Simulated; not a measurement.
# AgSbLi2, r2SCAN: a self-consistent calculation at fixed positions

Program: an electronic-structure code (development build), plane waves with its own PAW datasets. The cell is strained, with displaced atoms. It was generated, and needn't be a real material.

## Input

Lengths are in Å, energies in eV and positions fractional. Keys for the starting density, mixing and convergence are left out.

```yaml
crystal:
  lattice:
    - [0.001612, 3.257207, 3.250827]
    - [3.236012, 0.031851, 3.220588]
    - [3.267562, 3.258517, 0.000301]
  atoms:
    - { symbol: Ag, position: [0.741579, 0.753837, 0.742015] }
    - { symbol: Sb, position: [0.002829, 0.996244, 0.995663] }
    - { symbol: Li, position: [0.243258, 0.234073, 0.26695] }
    - { symbol: Li, position: [0.498075, 0.514741, 0.494425] }
kpoints:
  mp_grid: { grid: [5, 5, 5], shift: [0.5, 0.0, 0.0] }
magnetization:
  spin_polarized: false
scf:
  occupations: { method: gaussian, width: 0.0563 }
  lower_state_search: "off"
hamiltonian:
  pseudopotentials: { kind: paw }
  xc: r2scan
basis:
  ecutwfc: 500
```

## Result

- Free energy: -14515.2975 eV per cell, -3628.8244 eV per atom (its zero depends on the PAW datasets)
- Energy extrapolated to zero smearing: -14515.2975 eV per cell
- Valence electrons: 40
- k-points at the start of the run: 63
- Spin: not polarised

Electrons near each atom are the smooth valence density's integral over a sphere (radii in Å: Ag 1.40, Sb 1.40, Li 1.40). The spheres may overlap, only waves up to 11 Å⁻¹ are summed, and the values aren't ionic charges.

| Atom | Electrons |
|---|---|
| Ag 1 | 18.19 |
| Sb 2 | 13.27 |
| Li 3 | 2.74 |
| Li 4 | 2.63 |

Long-wave Fourier components of the smooth valence density, as the integral over the cell of the density times exp(-iG·r), in electrons:

| h k l | d, Å | Re | Im |
|---|---|---|---|
| 1 1 1 | 3.757 | 9.55 | -11.9 |
| 0 0 1 | 3.757 | 7.52 | 12.6 |
| 1 0 0 | 3.755 | 7.79 | 12.2 |
| 0 1 0 | 3.708 | 8.96 | 12.8 |
| 0 1 1 | 3.251 | -3.87 | 0.04 |
| 1 0 1 | 3.242 | -3.79 | -1.07 |
| 1 1 0 | 3.235 | -3.84 | -0.76 |
| 1 1 2 | 2.307 | 19.8 | 1.57 |
| 1 0 -1 | 2.304 | 19.9 | -0.08 |
| 2 1 1 | 2.301 | 19.8 | 1.48 |
| 1 -1 0 | 2.284 | 19.7 | 0.56 |
| 1 2 1 | 2.283 | 19.7 | 0.92 |
| 0 1 -1 | 2.279 | 19.6 | -0.63 |
| 0 1 2 | 1.968 | 4.98 | -6.18 |

This state isn't known to be the ground state.
